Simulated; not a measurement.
# Ag2Hg4Ti2, PBE: a self-consistent calculation at fixed positions

Program: an electronic-structure code (development build), plane waves with its own PAW datasets. The cell is strained, with displaced atoms. It was generated, and needn't be a real material.

## Input

Lengths are in Å, energies in eV and positions fractional. Keys for the starting density, mixing and convergence are left out.

```yaml
crystal:
  lattice:
    - [4.163022, -0.000325, -0.00399]
    - [-0.004229, 4.154644, 4.061184]
    - [-0.003579, -4.149018, 4.055433]
  atoms:
    - { symbol: Ag, position: [0.984821, 0.99992, 0.995943] }
    - { symbol: Ag, position: [0.001634, 0.499686, 0.500576] }
    - { symbol: Hg, position: [0.003053, 0.496201, 0.99557] }
    - { symbol: Hg, position: [0.99257, 0.992247, 0.504124] }
    - { symbol: Hg, position: [0.515227, 0.256463, 0.242358] }
    - { symbol: Hg, position: [0.498879, 0.743859, 0.743618] }
    - { symbol: Ti, position: [0.507109, 0.742677, 0.250978] }
    - { symbol: Ti, position: [0.504262, 0.255105, 0.761164] }
kpoints:
  mp_grid: { grid: [4, 3, 3], shift: [0.0, 0.0, 0.0] }
magnetization:
  spin_polarized: false
scf:
  occupations: { method: fermi_dirac }
  lower_state_search: "off"
hamiltonian:
  pseudopotentials: { kind: paw }
  xc: pbe
basis:
  ecutwfc: 420
```

## Result

- Free energy: -75432.7031 eV per cell, -9429.0879 eV per atom (its zero depends on the PAW datasets)
- Energy extrapolated to zero smearing: -75432.5528 eV per cell
- Valence electrons: 142
- k-points at the start of the run: 19
- Spin: not polarised

Electrons near each atom are the smooth valence density's integral over a sphere (radii in Å: Ag 1.40, Hg 1.40, Ti 1.40). The spheres may overlap, only waves up to 11 Å⁻¹ are summed, and the values aren't ionic charges.

| Atom | Electrons |
|---|---|
| Ag 1 | 18.23 |
| Ag 2 | 18.25 |
| Hg 3 | 18.84 |
| Hg 4 | 18.79 |
| Hg 5 | 18.81 |
| Hg 6 | 18.82 |
| Ti 7 | 10.77 |
| Ti 8 | 10.79 |

Long-wave Fourier components of the smooth valence density, as its integral over the cell times exp(-iG·r), in electrons:

| h k l | d, Å | Re | Im |
|---|---|---|---|
| 0 1 0 | 5.808 | -2.20 | 0.40 |
| 0 0 1 | 5.800 | 0.79 | 1.40 |
| 1 0 0 | 4.163 | 12.4 | 3.73 |
| 0 1 -1 | 4.152 | 12.4 | -3.59 |
| 0 1 1 | 4.058 | -13.2 | -2.64 |
| 1 -1 0 | 3.386 | 0.41 | 2.01 |
| 1 0 -1 | 3.384 | -2.18 | -0.45 |
| 1 1 0 | 3.381 | 2.85 | 2.54 |
| 1 0 1 | 3.380 | 0.82 | 1.70 |
| 1 -1 1 | 2.940 | -10.1 | 0.64 |
| 1 1 -1 | 2.939 | -9.72 | 1.94 |
| 1 -1 -1 | 2.909 | 10.5 | -0.73 |
| 0 2 0 | 2.904 | 10.6 | 1.67 |
| 1 1 1 | 2.903 | 10.5 | 1.05 |

This state isn't known to be the ground state.
